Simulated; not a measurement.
# S6Cs4, a composed functional: a self-consistent calculation at fixed positions

Program: an electronic-structure code (development build), plane waves with its own PAW datasets. The cell matches entry 1527166 of the Crystallography Open Database, at 1.004 times its volume per atom.

## Input

Lengths are in Å, energies in eV and positions fractional. Keys for the starting density, mixing and convergence are left out.

```yaml
crystal:
  lattice:
    - [3.86060618, 5.47603358, 0.0]
    - [3.86060618, -5.47603358, 0.0]
    - [0.0, 0.0, -8.12068899]
  atoms:
    - { symbol: S, position: [0.7892, 0.2108, 0.0] }
    - { symbol: S, position: [0.2108, 0.7892, 0.5] }
    - { symbol: Cs, position: [0.1035, 0.8965, 0.0346] }
    - { symbol: Cs, position: [0.8965, 0.1035, 0.5346] }
    - { symbol: S, position: [0.0545, 0.3849, 0.1449] }
    - { symbol: S, position: [0.9455, 0.6151, 0.6449] }
    - { symbol: S, position: [0.6151, 0.9455, 0.1449] }
    - { symbol: S, position: [0.3849, 0.0545, 0.6449] }
    - { symbol: Cs, position: [0.5673, 0.4327, 0.3161] }
    - { symbol: Cs, position: [0.4327, 0.5673, 0.8161] }
kpoints:
  mp_grid: { grid: [3, 3, 3], shift: [0.0, 0.0, 0.5] }
magnetization:
  spin_polarized: false
scf:
  occupations: { method: fermi_dirac, width: 0.046 }
  lower_state_search: "off"
hamiltonian:
  pseudopotentials: { kind: paw }
  xc: { exchange: { b88: 0.68, rpbe: 0.32 }, correlation: lda }
basis:
  ecutwfc: 420
```

## Result

- Free energy: -28554.1610 eV per cell, -2855.4161 eV per atom (its zero depends on the PAW datasets)
- Energy extrapolated to zero smearing: -28554.1610 eV per cell
- Valence electrons: 72
- k-points at the start of the run: 8
- Spin: not polarised

Electrons near each atom are the smooth valence density's integral over a sphere (radii in Å: S 1.32, Cs 1.40). The spheres may overlap, only waves up to 11 Å⁻¹ are summed, and the values aren't ionic charges.

| Atom | Electrons |
|---|---|
| S 1 | 5.45 |
| S 2 | 5.45 |
| Cs 3 | 6.73 |
| Cs 4 | 6.73 |
| S 5 | 5.39 |
| S 6 | 5.39 |
| S 7 | 5.39 |
| S 8 | 5.39 |
| Cs 9 | 6.71 |
| Cs 10 | 6.71 |

Long-wave Fourier components of the smooth valence density, as its integral over the cell times exp(-iG·r), in electrons:

| h k l | d, Å | Re | Im |
|---|---|---|---|
| 0 1 0 | 6.311 | 2.95 | 0.00 |
| 1 0 0 | 6.311 | 2.95 | 0.00 |
| 1 -1 0 | 5.476 | -6.12 | 0.00 |
| 0 1 1 | 4.983 | -5.17 | -1.55 |
| 0 1 -1 | 4.983 | 5.17 | -1.55 |
| 1 0 1 | 4.983 | 5.17 | 1.55 |
| 1 0 -1 | 4.983 | -5.17 | 1.55 |
| 1 -1 1 | 4.540 | 2.31 | 6.34 |
| 1 -1 -1 | 4.540 | -2.31 | 6.34 |
| 0 0 2 | 4.060 | 5.93 | -12.2 |
| 1 1 0 | 3.861 | 11.1 | 0.00 |
| 0 1 2 | 3.415 | 11.2 | -8.75 |
| 0 1 -2 | 3.415 | 11.2 | 8.75 |
| 1 0 2 | 3.415 | 11.2 | -8.75 |

This state isn't known to be the ground state.
